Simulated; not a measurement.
# Ti2O4, r2SCAN: a self-consistent calculation at fixed positions

Program: an electronic-structure code (development build), plane waves with its own PAW datasets. The cell is strained, with displaced atoms. It was generated, and needn't be a real material.

## Input

Lengths are in Å, energies in eV and positions fractional. Keys for the starting density, mixing and convergence are left out.

```yaml
crystal:
  lattice:
    - [-1.92903268, 1.9281551, 4.85409792]
    - [1.92930421, -1.92954907, 4.85475991]
    - [1.92938028, 1.92989667, -4.85465199]
  atoms:
    - { symbol: Ti, position: [0.98304861, 0.006898, 0.98008056] }
    - { symbol: Ti, position: [0.74346747, 0.26251622, 0.49697035] }
    - { symbol: O, position: [0.19028509, 0.17395024, 0.01269812] }
    - { symbol: O, position: [0.9284908, 0.41343196, 0.49695577] }
    - { symbol: O, position: [0.5888242, 0.07529496, 0.52454923] }
    - { symbol: O, position: [0.83340526, 0.82411251, 0.00865731] }
kpoints:
  mp_grid: { grid: [5, 5, 7], shift: [0.0, 0.0, 0.5] }
magnetization:
  spin_polarized: true
  magnetic_field: 40.48
scf:
  occupations: { method: fermi_dirac, width: 0.0122 }
hamiltonian:
  pseudopotentials: { kind: paw }
  xc: r2scan
basis:
  ecutwfc: 500
```

## Result

- Free energy: -7288.2719 eV per cell, -1214.7120 eV per atom (its zero depends on the PAW datasets)
- Energy extrapolated to zero smearing: -7288.2719 eV per cell
- Valence electrons: 48
- k-points at the start of the run: 88
- Spin: collinear, with every site's spin moment under 0.01 μB

Electrons near each atom are the smooth valence density's integral over a sphere (radii in Å: Ti 1.40, O 0.95). The spheres may overlap, only waves up to 11 Å⁻¹ are summed, and the values aren't ionic charges.

| Atom | Electrons |
|---|---|
| Ti 1 | 12.76 |
| Ti 2 | 12.69 |
| O 3 | 5.92 |
| O 4 | 5.94 |
| O 5 | 5.87 |
| O 6 | 5.87 |

Long-wave Fourier components of the smooth valence density, as its integral over the cell times exp(-iG·r), in electrons:

| h k l | d, Å | Re | Im |
|---|---|---|---|
| 1 1 -1 | 4.854 | 0.06 | 0.29 |
| 0 1 0 | 3.586 | 12.2 | -13.2 |
| 1 0 -1 | 3.586 | 12.8 | -12.2 |
| 0 1 -1 | 3.586 | 12.9 | 11.1 |
| 1 0 0 | 3.585 | 12.2 | 13.4 |
| 0 0 1 | 2.728 | -0.01 | 0.72 |
| 1 -1 0 | 2.728 | -0.02 | 0.28 |
| 1 2 -2 | 2.480 | -4.01 | -0.33 |
| 1 2 -1 | 2.480 | -0.29 | -2.49 |
| 2 1 -2 | 2.480 | -1.05 | -2.06 |
| 2 1 -1 | 2.479 | -1.73 | 2.62 |
| 2 2 -2 | 2.427 | 7.28 | -1.59 |
| 1 1 -2 | 2.379 | 2.20 | -2.44 |
| 0 2 -1 | 2.378 | 2.69 | -3.27 |

This state isn't known to be the ground state.
